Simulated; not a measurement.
# Ce4B4Cd2Se4, r2SCAN: a self-consistent calculation at fixed positions

Program: an electronic-structure code (development build), plane waves with its own PAW datasets. The cell is a known structure type with other elements put in, at an estimated volume. It was generated, and needn't be a real material.

## Input

Lengths are in Å, energies in eV and positions fractional. Keys for the starting density, mixing and convergence are left out.

```yaml
crystal:
  lattice:
    - [3.955685, 0.0, 0.0]
    - [0.0, 3.955685, 0.0]
    - [0.0, 0.0, 18.197652]
  atoms:
    - { symbol: Ce, position: [0.5, 0.0, 0.18464] }
    - { symbol: Ce, position: [0.5, 0.0, 0.68464] }
    - { symbol: Ce, position: [0.0, 0.5, 0.31536] }
    - { symbol: Ce, position: [0.0, 0.5, 0.81536] }
    - { symbol: B, position: [0.0, 0.0, 0.24891] }
    - { symbol: B, position: [0.5, 0.5, 0.74891] }
    - { symbol: B, position: [0.5, 0.5, 0.25109] }
    - { symbol: B, position: [0.0, 0.0, 0.75109] }
    - { symbol: Cd, position: [0.0, 0.0, 0.0] }
    - { symbol: Cd, position: [0.5, 0.5, 0.5] }
    - { symbol: Se, position: [0.0, 0.5, 0.59314] }
    - { symbol: Se, position: [0.0, 0.5, 0.09314] }
    - { symbol: Se, position: [0.5, 0.0, 0.90686] }
    - { symbol: Se, position: [0.5, 0.0, 0.40686] }
kpoints:
  mp_grid: { grid: [5, 5, 1], shift: [0.5, 0.5, 0.0] }
magnetization:
  spin_polarized: false
scf:
  occupations: { method: gaussian, width: 0.0643 }
  lower_state_search: standard
hamiltonian:
  pseudopotentials: { kind: paw }
  xc: r2scan
basis:
  ecutwfc: 500
```

## Result

- Free energy: -65435.6710 eV per cell, -4673.9765 eV per atom (its zero depends on the PAW datasets)
- Energy extrapolated to zero smearing: -65435.6539 eV per cell
- Valence electrons: 164
- k-points at the start of the run: 6
- Spin: not polarised

Electrons near each atom are the smooth valence density's integral over a sphere (radii in Å: Ce 1.40, B 1.15, Cd 1.40, Se 1.40). The spheres may overlap, only waves up to 11 Å⁻¹ are summed, and the values aren't ionic charges.

| Atom | Electrons |
|---|---|
| Ce 1 | 9.68 |
| Ce 2 | 9.68 |
| Ce 3 | 9.68 |
| Ce 4 | 9.68 |
| B 5 | 2.99 |
| B 6 | 2.99 |
| B 7 | 2.99 |
| B 8 | 2.99 |
| Cd 9 | 18.83 |
| Cd 10 | 18.83 |
| Se 11 | 15.10 |
| Se 12 | 15.10 |
| Se 13 | 15.10 |
| Se 14 | 15.10 |

Long-wave Fourier components of the smooth valence density, as its integral over the cell times exp(-iG·r), in electrons:

| h k l | d, Å | Re | Im |
|---|---|---|---|
| 0 0 2 | 9.099 | 21.4 | 0.00 |
| 0 0 4 | 4.549 | 3.04 | 0.00 |
| 0 1 1 | 3.865 | 30.8 | 0.00 |
| 0 1 -1 | 3.865 | 30.8 | 0.00 |
| 1 0 1 | 3.865 | 30.8 | 0.00 |
| 1 0 -1 | 3.865 | 30.8 | 0.00 |
| 0 1 2 | 3.628 | 0.00 | 27.5 |
| 0 1 -2 | 3.628 | 0.00 | -27.5 |
| 1 0 2 | 3.628 | 0.00 | -27.5 |
| 1 0 -2 | 3.628 | 0.00 | 27.5 |
| 0 1 3 | 3.313 | 28.4 | 0.00 |
| 0 1 -3 | 3.313 | 28.4 | 0.00 |
| 1 0 3 | 3.313 | 28.4 | 0.00 |
| 1 0 -3 | 3.313 | 28.4 | 0.00 |

This state isn't known to be the ground state.
